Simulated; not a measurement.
# ZnNi, PBE: a self-consistent calculation at fixed positions

Program: an electronic-structure code (development build), plane waves with its own PAW datasets. The system is an isolated atom, molecule or cluster in a periodic box.

## Input

Lengths are in Å, energies in eV and positions fractional. Keys for the starting density, mixing and convergence are left out.

```yaml
crystal:
  lattice:
    - [7.774087, 0.0, 0.0]
    - [0.0, 8.730724, 0.0]
    - [0.0, 0.0, 9.372766]
  atoms:
    - { symbol: Zn, position: [0.458088, 0.041448, 0.973544] }
    - { symbol: Ni, position: [0.736546, 0.22682, 0.079882] }
kpoints:
  mp_grid: { grid: [1, 1, 1], shift: [0.0, 0.0, 0.0] }
magnetization:
  spin_polarized: false
scf:
  occupations: { method: fermi_dirac }
  lower_state_search: "off"
hamiltonian:
  pseudopotentials: { kind: paw }
  xc: pbe
basis:
  ecutwfc: 420
```

## Result

- Free energy: -9153.1893 eV per cell, -4576.5946 eV per atom (its zero depends on the PAW datasets)
- Energy extrapolated to zero smearing: -9152.9769 eV per cell
- Valence electrons: 30
- k-points at the start of the run: 1
- Spin: not polarised

Electrons near each atom are the smooth valence density's integral over a sphere (radii in Å: Zn 1.40, Ni 1.38). The spheres may overlap, only waves up to 11 Å⁻¹ are summed, and the values aren't ionic charges.

| Atom | Electrons |
|---|---|
| Zn 1 | 10.80 |
| Ni 2 | 16.89 |

Long-wave Fourier components of the smooth valence density, as its integral over the cell times exp(-iG·r), in electrons:

| h k l | d, Å | Re | Im |
|---|---|---|---|
| 0 0 1 | 9.373 | 26.5 | -6.48 |
| 0 1 0 | 8.731 | 13.5 | -20.1 |
| 1 0 0 | 7.774 | -12.3 | 14.2 |
| 0 1 1 | 6.388 | 4.99 | -16.7 |
| 0 1 -1 | 6.388 | 20.0 | -17.8 |
| 1 0 1 | 5.984 | -3.07 | 10.8 |
| 1 0 -1 | 5.984 | -19.9 | 12.8 |
| 1 1 0 | 5.806 | 5.45 | 3.85 |
| 1 -1 0 | 5.806 | -25.7 | -4.34 |
| 1 1 1 | 4.936 | 5.40 | -5.89 |
| 1 1 -1 | 4.936 | 1.76 | 12.4 |
| 1 -1 1 | 4.936 | -21.5 | 1.99 |
| 1 -1 -1 | 4.936 | -24.1 | -10.4 |
| 0 0 2 | 4.686 | 18.1 | -10.0 |

This state isn't known to be the ground state.
